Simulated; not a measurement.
# MnRh2, r2SCAN: a self-consistent calculation at fixed positions

Program: an electronic-structure code (development build), plane waves with its own PAW datasets. The cell is a known structure type with other elements put in, then strained and with its atoms displaced. It was generated, and needn't be a real material.

## Input

Lengths are in Å, energies in eV and positions fractional. Keys for the starting density, mixing and convergence are left out.

```yaml
crystal:
  lattice:
    - [-0.008701, 3.177072, -0.028331]
    - [3.136004, -0.008701, -0.033027]
    - [1.605841, 1.620377, -4.068929]
  atoms:
    - { symbol: Mn, position: [0.047932, 0.075551, 0.911085] }
    - { symbol: Rh, position: [0.246594, 0.265095, 0.335244] }
    - { symbol: Rh, position: [0.611038, 0.642472, 0.637294] }
kpoints:
  mp_grid: { grid: [6, 6, 5], shift: [0.5, 0.0, 0.0] }
magnetization:
  spin_polarized: false
scf:
  occupations: { method: gaussian, width: 0.0583 }
  lower_state_search: "off"
hamiltonian:
  pseudopotentials: { kind: paw }
  xc: r2scan
basis:
  ecutwfc: 500
```

## Result

- Free energy: -16732.5463 eV per cell, -5577.5154 eV per atom (its zero depends on the PAW datasets)
- Energy extrapolated to zero smearing: -16732.5428 eV per cell
- Valence electrons: 49
- k-points at the start of the run: 90
- Spin: not polarised

Electrons near each atom are the smooth valence density's integral over a sphere (radii in Å: Mn 1.40, Rh 1.40). The spheres may overlap, only waves up to 11 Å⁻¹ are summed, and the values aren't ionic charges.

| Atom | Electrons |
|---|---|
| Mn 1 | 15.02 |
| Rh 2 | 16.56 |
| Rh 3 | 16.76 |

Long-wave Fourier components of the smooth valence density, as its integral over the cell times exp(-iG·r), in electrons:

| h k l | d, Å | Re | Im |
|---|---|---|---|
| 0 0 1 | 4.037 | -4.88 | 5.09 |
| 1 0 1 | 2.974 | 0.86 | -2.75 |
| 0 1 1 | 2.944 | -0.23 | -3.26 |
| 1 0 0 | 2.938 | 1.96 | -6.85 |
| 0 1 0 | 2.902 | 1.55 | -6.94 |
| 1 -1 0 | 2.238 | 23.6 | 3.87 |
| 1 1 1 | 2.225 | 18.5 | 9.48 |
| 1 0 2 | 2.072 | 16.6 | 13.7 |
| 0 1 2 | 2.064 | 18.6 | 10.8 |
| 1 0 -1 | 2.035 | 17.4 | -1.00 |
| 0 1 -1 | 2.021 | 16.7 | -3.77 |
| 0 0 2 | 2.018 | -1.08 | 6.05 |
| 1 1 2 | 1.972 | 3.20 | -2.34 |
| 1 -1 -1 | 1.959 | -0.30 | -3.27 |

This state isn't known to be the ground state.
